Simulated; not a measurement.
# In3Rh3Dy3, PBE: a self-consistent calculation at fixed positions

Program: an electronic-structure code (development build), plane waves with its own PAW datasets. The cell matches entry 1524355 of the Crystallography Open Database, at 0.989 times its volume per atom.

## Input

Lengths are in Å, energies in eV and positions fractional. Keys for the starting density, mixing and convergence are left out.

```yaml
crystal:
  lattice:
    - [7.442199, 0.0, 0.0]
    - [-3.721099, 6.445133, 0.0]
    - [0.0, 0.0, 3.866556]
  atoms:
    - { symbol: In, position: [0.245, 0.0, 0.0] }
    - { symbol: In, position: [0.755, 0.755, 0.0] }
    - { symbol: In, position: [0.0, 0.245, 0.0] }
    - { symbol: Rh, position: [0.0, 0.0, 0.5] }
    - { symbol: Rh, position: [0.3333, 0.6667, 0.0] }
    - { symbol: Rh, position: [0.6667, 0.3333, 0.0] }
    - { symbol: Dy, position: [0.585, 0.0, 0.5] }
    - { symbol: Dy, position: [0.415, 0.415, 0.5] }
    - { symbol: Dy, position: [0.0, 0.585, 0.5] }
kpoints:
  mp_grid: { grid: [3, 3, 5], shift: [0.0, 0.0, 0.0] }
magnetization:
  spin_polarized: false
scf:
  occupations: { method: fermi_dirac }
  lower_state_search: "off"
hamiltonian:
  pseudopotentials: { kind: paw }
  xc: pbe
basis:
  ecutwfc: 420
```

## Result

- Free energy: -67813.5536 eV per cell, -7534.8393 eV per atom (its zero depends on the PAW datasets)
- Energy extrapolated to zero smearing: -67812.4008 eV per cell
- Valence electrons: 150
- k-points at the start of the run: 12
- Spin: not polarised

Electrons near each atom are the smooth valence density's integral over a sphere (radii in Å: In 1.40, Rh 1.40, Dy 1.40). The spheres may overlap, only waves up to 11 Å⁻¹ are summed, and the values aren't ionic charges.

| Atom | Electrons |
|---|---|
| In 1 | 11.68 |
| In 2 | 11.68 |
| In 3 | 11.68 |
| Rh 4 | 16.50 |
| Rh 5 | 16.27 |
| Rh 6 | 16.27 |
| Dy 7 | 17.96 |
| Dy 8 | 17.96 |
| Dy 9 | 17.96 |

Long-wave Fourier components of the smooth valence density, as its integral over the cell times exp(-iG·r), in electrons:

| h k l | d, Å | Re | Im |
|---|---|---|---|
| 1 0 0 | 6.445 | -0.75 | 0.00 |
| 0 1 0 | 6.445 | -0.75 | 0.00 |
| 1 -1 0 | 6.445 | -0.77 | 0.00 |
| 0 0 1 | 3.867 | -4.10 | 0.00 |
| 1 1 0 | 3.721 | 11.3 | 10.1 |
| 2 -1 0 | 3.721 | 11.3 | -10.1 |
| 1 -2 0 | 3.721 | 11.3 | 10.1 |
| 0 1 1 | 3.316 | -4.82 | 0.00 |
| 0 1 -1 | 3.316 | -4.82 | 0.00 |
| 1 0 1 | 3.316 | -4.82 | 0.00 |
| 1 0 -1 | 3.316 | -4.82 | 0.00 |
| 1 -1 1 | 3.316 | -4.84 | 0.00 |
| 1 -1 -1 | 3.316 | -4.84 | 0.00 |
| 2 0 0 | 3.223 | 18.1 | 0.00 |

This state isn't known to be the ground state.
